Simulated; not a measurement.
# Mo2O8Cl2Fe2, PBEsol: a self-consistent calculation at fixed positions

Program: an electronic-structure code (development build), plane waves with its own PAW datasets. The cell matches entry 1530888 of the Crystallography Open Database, at 1.025 times its volume per atom.

## Input

Lengths are in Å, energies in eV and positions fractional. Keys for the starting density, mixing and convergence are left out.

```yaml
crystal:
  lattice:
    - [6.73945884, 0.0, 0.0]
    - [0.0, 6.73945884, 0.0]
    - [0.0, 0.0, 5.13023145]
  atoms:
    - { symbol: Mo, position: [0.75, 0.25, 0.0], spin: 2.0 }
    - { symbol: Mo, position: [0.25, 0.75, 0.0], spin: -2.0 }
    - { symbol: O, position: [0.25, 0.9608, 0.2067] }
    - { symbol: O, position: [0.5392, 0.25, 0.2067] }
    - { symbol: O, position: [0.25, 0.5392, 0.2067] }
    - { symbol: O, position: [0.9608, 0.25, 0.2067] }
    - { symbol: O, position: [0.75, 0.0392, 0.7933] }
    - { symbol: O, position: [0.0392, 0.75, 0.7933] }
    - { symbol: O, position: [0.75, 0.4608, 0.7933] }
    - { symbol: O, position: [0.4608, 0.75, 0.7933] }
    - { symbol: Cl, position: [0.25, 0.25, 0.7091] }
    - { symbol: Cl, position: [0.75, 0.75, 0.2909] }
    - { symbol: Fe, position: [0.25, 0.25, 0.2704], spin: 4.0 }
    - { symbol: Fe, position: [0.75, 0.75, 0.7296], spin: -4.0 }
kpoints:
  mp_grid: { grid: [3, 3, 4], shift: [0.5, 0.5, 0.0] }
magnetization:
  spin_polarized: true
scf:
  occupations: { method: fermi_dirac, width: 0.0364 }
hamiltonian:
  pseudopotentials: { kind: paw }
  xc: pbesol
basis:
  ecutwfc: 420
```

## Result

- Free energy: -25302.0362 eV per cell, -1807.2883 eV per atom (its zero depends on the PAW datasets)
- Energy extrapolated to zero smearing: -25302.0362 eV per cell
- Valence electrons: 122
- k-points at the start of the run: 12
- Spin: collinear
- Total spin moment of the cell: about 0.0 μB

Electrons near each atom are the smooth valence density's integral over a sphere (radii in Å: Mo 1.40, O 0.95, Cl 1.28, Fe 1.40). The spheres may overlap, only waves up to 11 Å⁻¹ are summed, and the values aren't ionic charges. The spin moments are the program's own, from other spheres that don't overlap.

| Atom | Electrons | Spin moment, μB |
|---|---|---|
| Mo 1 | 14.32 | 0.00 |
| Mo 2 | 14.32 | 0.00 |
| O 3 | 5.72 | 0.08 |
| O 4 | 5.72 | 0.08 |
| O 5 | 5.72 | 0.08 |
| O 6 | 5.72 | 0.08 |
| O 7 | 5.72 | -0.08 |
| O 8 | 5.72 | -0.08 |
| O 9 | 5.72 | -0.08 |
| O 10 | 5.72 | -0.08 |
| Cl 11 | 6.19 | 0.20 |
| Cl 12 | 6.19 | -0.20 |
| Fe 13 | 15.68 | 3.63 |
| Fe 14 | 15.68 | -3.63 |

Long-wave Fourier components of the smooth valence density, as its integral over the cell times exp(-iG·r), in electrons:

| h k l | d, Å | Re | Im |
|---|---|---|---|
| 0 0 1 | 5.130 | 26.8 | 0.00 |
| 1 1 0 | 4.766 | -6.14 | 0.00 |
| 1 -1 0 | 4.766 | 6.14 | 0.00 |
| 0 1 1 | 4.082 | -30.9 | 0.00 |
| 0 1 -1 | 4.082 | 30.9 | 0.00 |
| 1 0 1 | 4.082 | -30.9 | 0.00 |
| 1 0 -1 | 4.082 | 30.9 | 0.00 |
| 1 1 1 | 3.492 | 24.9 | 0.00 |
| 1 1 -1 | 3.492 | 24.9 | 0.00 |
| 1 -1 1 | 3.492 | -24.9 | 0.00 |
| 1 -1 -1 | 3.492 | -24.9 | 0.00 |
| 0 2 0 | 3.370 | -50.4 | 0.00 |
| 2 0 0 | 3.370 | -50.4 | 0.00 |
| 0 2 1 | 2.817 | -10.1 | 0.00 |

This state isn't known to be the ground state.
